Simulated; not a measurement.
# O4Sc2Rb2, r2SCAN0: a self-consistent calculation at fixed positions

Program: an electronic-structure code (development build), plane waves with its own PAW datasets. The cell matches entry 1528203 of the Crystallography Open Database, at 1.050 times its volume per atom.

## Input

Lengths are in Å, energies in eV and positions fractional. Keys for the starting density, mixing and convergence are left out.

```yaml
crystal:
  lattice:
    - [3.304188, 0.0, 0.0]
    - [-1.652094, 2.861512, 0.0]
    - [0.0, 0.0, 12.995186]
  atoms:
    - { symbol: O, position: [0.3333, 0.6667, 0.0837] }
    - { symbol: O, position: [0.6666, 0.3333, 0.5837] }
    - { symbol: O, position: [0.3333, 0.6667, 0.4163] }
    - { symbol: O, position: [0.6667, 0.3334, 0.9163] }
    - { symbol: Sc, position: [0.0, 0.0, 0.0] }
    - { symbol: Sc, position: [0.0, 0.0, 0.5] }
    - { symbol: Rb, position: [0.6667, 0.3333, 0.25] }
    - { symbol: Rb, position: [0.3334, 0.6667, 0.75] }
kpoints:
  mp_grid: { grid: [4, 4, 1], shift: [0, 0, 0] }
magnetization:
  spin_polarized: false
scf:
  occupations: { method: fermi_dirac }
hamiltonian:
  pseudopotentials: { kind: paw }
  xc: r2scan0
basis:
  ecutwfc: 500
```

## Result

The hybrid ran on the mesh above. Its free energy and density were then corrected to a 6×6×2 mesh, by adding the change that an r2SCAN run showed between the two meshes.

- Free energy: -13121.1011 eV per cell, -1640.1376 eV per atom (its zero depends on the PAW datasets)
- Valence electrons: 64
- k-points at the start of the run: 10
- Spin: not polarised

Electrons near each atom are the smooth valence density's integral over a sphere (radii in Å: O 0.95, Sc 1.40, Rb 1.40). The spheres may overlap, only waves up to 11 Å⁻¹ are summed, and the values aren't ionic charges.

| Atom | Electrons |
|---|---|
| O 1 | 5.73 |
| O 2 | 5.73 |
| O 3 | 5.73 |
| O 4 | 5.73 |
| Sc 5 | 9.66 |
| Sc 6 | 9.66 |
| Rb 7 | 7.53 |
| Rb 8 | 7.53 |

Long-wave Fourier components of the smooth valence density, as the integral over the cell of the density times exp(-iG·r), in electrons:

| h k l | d, Å | Re | Im |
|---|---|---|---|
| 0 0 2 | 6.498 | 15.7 | 0.00 |
| 0 0 4 | 3.249 | 12.4 | 0.00 |
| 0 1 0 | 2.861 | -1.05 | 0.00 |
| 1 0 0 | 2.861 | -1.05 | 0.00 |
| 1 -1 0 | 2.861 | -1.05 | 0.00 |
| 0 1 1 | 2.795 | 1.11 | 0.00 |
| 0 1 -1 | 2.795 | -1.11 | 0.00 |
| 1 0 1 | 2.795 | -1.11 | 0.00 |
| 1 0 -1 | 2.795 | 1.11 | 0.00 |
| 1 -1 1 | 2.795 | 1.11 | 0.00 |
| 1 -1 -1 | 2.795 | -1.11 | 0.00 |
| 0 1 2 | 2.619 | 10.4 | 0.00 |
| 0 1 -2 | 2.619 | 10.4 | 0.00 |
| 1 0 2 | 2.619 | 10.4 | 0.00 |

This state isn't known to be the ground state.
